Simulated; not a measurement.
# C2O4, a composed functional: a self-consistent calculation at fixed positions

Program: an electronic-structure code (development build), plane waves with its own PAW datasets. The cell is strained, with displaced atoms. It was generated, and needn't be a real material.

## Input

Lengths are in Å, energies in eV and positions fractional. Keys for the starting density, mixing and convergence are left out.

```yaml
crystal:
  lattice:
    - [-0.019802, 3.511353, -0.025356]
    - [3.497776, -0.019802, -0.015826]
    - [1.752172, 1.766901, -2.987186]
  atoms:
    - { symbol: C, position: [0.99452, 0.99983, 0.006484] }
    - { symbol: C, position: [0.73933, 0.258662, 0.507164] }
    - { symbol: O, position: [0.373987, 0.332013, 0.754998] }
    - { symbol: O, position: [0.636666, 0.128182, 0.241771] }
    - { symbol: O, position: [0.880828, 0.924651, 0.735679] }
    - { symbol: O, position: [0.096292, 0.631059, 0.257859] }
kpoints:
  mp_grid: { grid: [4, 4, 4], shift: [0, 0, 0] }
magnetization:
  spin_polarized: false
scf:
  occupations: { method: methfessel_paxton, width: 0.0615 }
hamiltonian:
  pseudopotentials: { kind: paw }
  xc:
    exchange: pbe
    correlation: pbe
    exx: { coeff: 0.427, omega: 0.295 }
basis:
  ecutwfc: 420
```

## Result

The hybrid ran on the mesh above. Its free energy and density were then corrected to a 6×6×6 mesh, by adding the change that a PBE run showed between the two meshes.

- Free energy: -2763.8953 eV per cell, -460.6492 eV per atom (its zero depends on the PAW datasets)
- Valence electrons: 32
- k-points at the start of the run: 36
- Spin: not polarised

Electrons near each atom are the smooth valence density's integral over a sphere (radii in Å: C 1.06, O 0.95). The spheres may overlap, only waves up to 11 Å⁻¹ are summed, and the values aren't ionic charges.

| Atom | Electrons |
|---|---|
| C 1 | 5.65 |
| C 2 | 5.69 |
| O 3 | 6.27 |
| O 4 | 6.05 |
| O 5 | 6.16 |
| O 6 | 6.13 |

Long-wave Fourier components of the smooth valence density, as its integral over the cell times exp(-iG·r), in electrons:

| h k l | d, Å | Re | Im |
|---|---|---|---|
| 1 0 1 | 3.041 | 2.21 | -2.63 |
| 0 1 1 | 3.025 | 3.86 | 2.87 |
| 1 0 0 | 3.002 | 2.64 | 2.66 |
| 0 1 0 | 3.001 | 3.59 | -3.65 |
| 0 0 1 | 2.966 | -0.25 | 0.04 |
| 1 -1 0 | 2.492 | -0.13 | -0.72 |
| 1 1 1 | 2.464 | 0.19 | 0.29 |
| 1 -1 1 | 1.912 | 1.32 | 11.3 |
| 1 1 2 | 1.911 | 2.32 | -11.6 |
| 1 -1 -1 | 1.905 | 2.28 | -11.0 |
| 1 1 0 | 1.880 | 1.98 | 11.0 |
| 2 0 1 | 1.756 | -8.39 | -0.44 |
| 0 2 1 | 1.749 | -7.75 | 0.16 |
| 1 0 2 | 1.734 | 0.99 | 0.24 |

This state isn't known to be the ground state.
